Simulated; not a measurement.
# P2I6, PBEsol: a self-consistent calculation at fixed positions

Program: an electronic-structure code (development build), plane waves with its own PAW datasets. The cell is a known structure type with other elements put in, at an estimated volume. It was generated, and needn't be a real material.

## Input

Lengths are in Å, energies in eV and positions fractional. Keys for the starting density, mixing and convergence are left out.

```yaml
crystal:
  lattice:
    - [3.161739, -2.498624, -6.031224]
    - [-0.000231, 4.029855, -6.031224]
    - [5.158659, 6.528479, 0.0]
  atoms:
    - { symbol: P, position: [0.1985, 0.603, 0.5955] }
    - { symbol: P, position: [0.8015, 0.397, 0.4045] }
    - { symbol: I, position: [0.4307, 0.8204, 0.2466] }
    - { symbol: I, position: [0.7489, 0.1841, 0.2466] }
    - { symbol: I, position: [0.067, 0.5023, 0.2466] }
    - { symbol: I, position: [0.5693, 0.1796, 0.7534] }
    - { symbol: I, position: [0.2511, 0.8159, 0.7534] }
    - { symbol: I, position: [0.933, 0.4977, 0.7534] }
kpoints:
  mp_grid: { grid: [3, 4, 3], shift: [0.5, 0.0, 0.5] }
magnetization:
  spin_polarized: false
scf:
  occupations: { method: fermi_dirac, width: 0.0128 }
  lower_state_search: "off"
hamiltonian:
  pseudopotentials: { kind: paw }
  xc: pbesol
basis:
  ecutwfc: 420
```

## Result

- Free energy: -46073.9337 eV per cell, -5759.2417 eV per atom (its zero depends on the PAW datasets)
- Energy extrapolated to zero smearing: -46073.9337 eV per cell
- Valence electrons: 112
- k-points at the start of the run: 19
- Spin: not polarised

Electrons near each atom are the smooth valence density's integral over a sphere (radii in Å: P 1.39, I 1.40). The spheres may overlap, only waves up to 11 Å⁻¹ are summed, and the values aren't ionic charges.

| Atom | Electrons |
|---|---|
| P 1 | 4.12 |
| P 2 | 4.12 |
| I 3 | 15.02 |
| I 4 | 15.02 |
| I 5 | 15.02 |
| I 6 | 15.02 |
| I 7 | 15.02 |
| I 8 | 15.02 |

Long-wave Fourier components of the smooth valence density, as the integral over the cell of the density times exp(-iG·r), in electrons:

| h k l | d, Å | Re | Im |
|---|---|---|---|
| 0 0 1 | 7.190 | -4.80 | 0.00 |
| 1 0 0 | 6.031 | 2.31 | 0.00 |
| 0 1 1 | 6.031 | 2.31 | 0.00 |
| 1 1 0 | 6.031 | 2.31 | 0.00 |
| 0 1 0 | 5.428 | -10.3 | 0.00 |
| 1 0 -1 | 5.428 | -10.3 | 0.00 |
| 1 1 1 | 5.428 | -10.3 | 0.00 |
| 1 0 1 | 4.092 | 5.69 | 0.00 |
| 0 1 2 | 4.092 | 5.69 | 0.00 |
| 1 1 -1 | 4.092 | 5.69 | 0.00 |
| 1 -1 -1 | 3.627 | -30.0 | 0.00 |
| 1 2 1 | 3.627 | -30.0 | 0.00 |
| 2 1 0 | 3.627 | -30.0 | 0.00 |
| 0 0 2 | 3.595 | -67.5 | 0.00 |

This state isn't known to be the ground state.
